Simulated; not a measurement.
# S4Li2Cr2, PBE with spin-orbit coupling: a self-consistent calculation at fixed positions

Program: an electronic-structure code (development build), plane waves with its own PAW datasets. The cell is a known structure type with other elements put in, at an estimated volume. It was generated, and needn't be a real material.

## Input

Lengths are in Å, energies in eV and positions fractional. Keys for the starting density, mixing and convergence are left out.

```yaml
crystal:
  lattice:
    - [3.35184752, 0.0, 0.0]
    - [-1.67592426, 2.9027897, 0.0]
    - [0.0, 0.0, 12.17287032]
  atoms:
    - { symbol: S, position: [0.3333, 0.6667, 0.1175] }
    - { symbol: S, position: [0.3333, 0.6667, 0.6175] }
    - { symbol: S, position: [0.6667, 0.3333, 0.3825] }
    - { symbol: S, position: [0.6667, 0.3333, 0.8825] }
    - { symbol: Li, position: [0.0, 0.0, 0.25] }
    - { symbol: Li, position: [0.0, 0.0, 0.75] }
    - { symbol: Cr, position: [0.0, 0.0, 0.0], spin: 3, spin_axis: [0.0, 0.0, 1.0] }
    - { symbol: Cr, position: [0.0, 0.0, 0.5], spin: -3, spin_axis: [0.0, 0.0, 1.0] }
kpoints:
  mp_grid: { grid: [6, 6, 2], shift: [0.0, 0.0, 0.5] }
magnetization:
  noncollinear: true
  spin_orbit: true
scf:
  occupations: { method: fermi_dirac }
hamiltonian:
  pseudopotentials: { kind: paw_fr }
  xc: pbe
basis:
  ecutwfc: 420
```

## Result

- Free energy: -10781.1386 eV per cell, -1347.6423 eV per atom (its zero depends on the PAW datasets)
- Energy extrapolated to zero smearing: -10781.1312 eV per cell
- Valence electrons: 58
- k-points at the start of the run: 21
- Spin: spinor wavefunctions
- Total spin moment of the cell: about (0.0, 0.0, 0.0) μB

Electrons near each atom are the smooth valence density's integral over a sphere (radii in Å: S 1.32, Li 1.40, Cr 1.40). The spheres may overlap, only waves up to 11 Å⁻¹ are summed, and the values aren't ionic charges. The spin moments are the program's own, under a smooth weight round each atom that overlaps its neighbours', so an atom can show some of a neighbour's spin and they needn't add up to the total.

| Atom | Electrons | Spin moment (x, y, z), μB |
|---|---|---|
| S 1 | 5.48 | 0.00, 0.00, 0.05 |
| S 2 | 5.48 | 0.00, 0.00, -0.05 |
| S 3 | 5.48 | 0.00, 0.00, -0.05 |
| S 4 | 5.48 | 0.00, 0.00, 0.05 |
| Li 5 | 2.92 | 0.00, 0.00, 0.00 |
| Li 6 | 2.92 | 0.00, 0.00, 0.00 |
| Cr 7 | 13.47 | 0.00, 0.00, 2.57 |
| Cr 8 | 13.47 | 0.00, 0.00, -2.57 |

Long-wave Fourier components of the smooth valence density, as its integral over the cell times exp(-iG·r), in electrons:

| h k l | d, Å | Re | Im |
|---|---|---|---|
| 0 0 2 | 6.086 | 21.7 | 0.00 |
| 0 0 4 | 3.043 | 11.9 | 0.00 |
| 0 1 0 | 2.903 | 16.9 | 0.00 |
| 1 0 0 | 2.903 | 16.9 | 0.00 |
| 1 -1 0 | 2.903 | 16.9 | 0.00 |
| 0 1 2 | 2.620 | 20.1 | 0.00 |
| 0 1 -2 | 2.620 | 6.17 | 0.00 |
| 1 0 2 | 2.620 | 6.17 | 0.00 |
| 1 0 -2 | 2.620 | 20.1 | 0.00 |
| 1 -1 2 | 2.620 | 20.1 | 0.00 |
| 1 -1 -2 | 2.620 | 6.17 | 0.00 |
| 0 1 4 | 2.100 | 19.6 | 0.00 |
| 0 1 -4 | 2.100 | 18.2 | 0.00 |
| 1 0 4 | 2.100 | 18.2 | 0.00 |

This state isn't known to be the ground state.
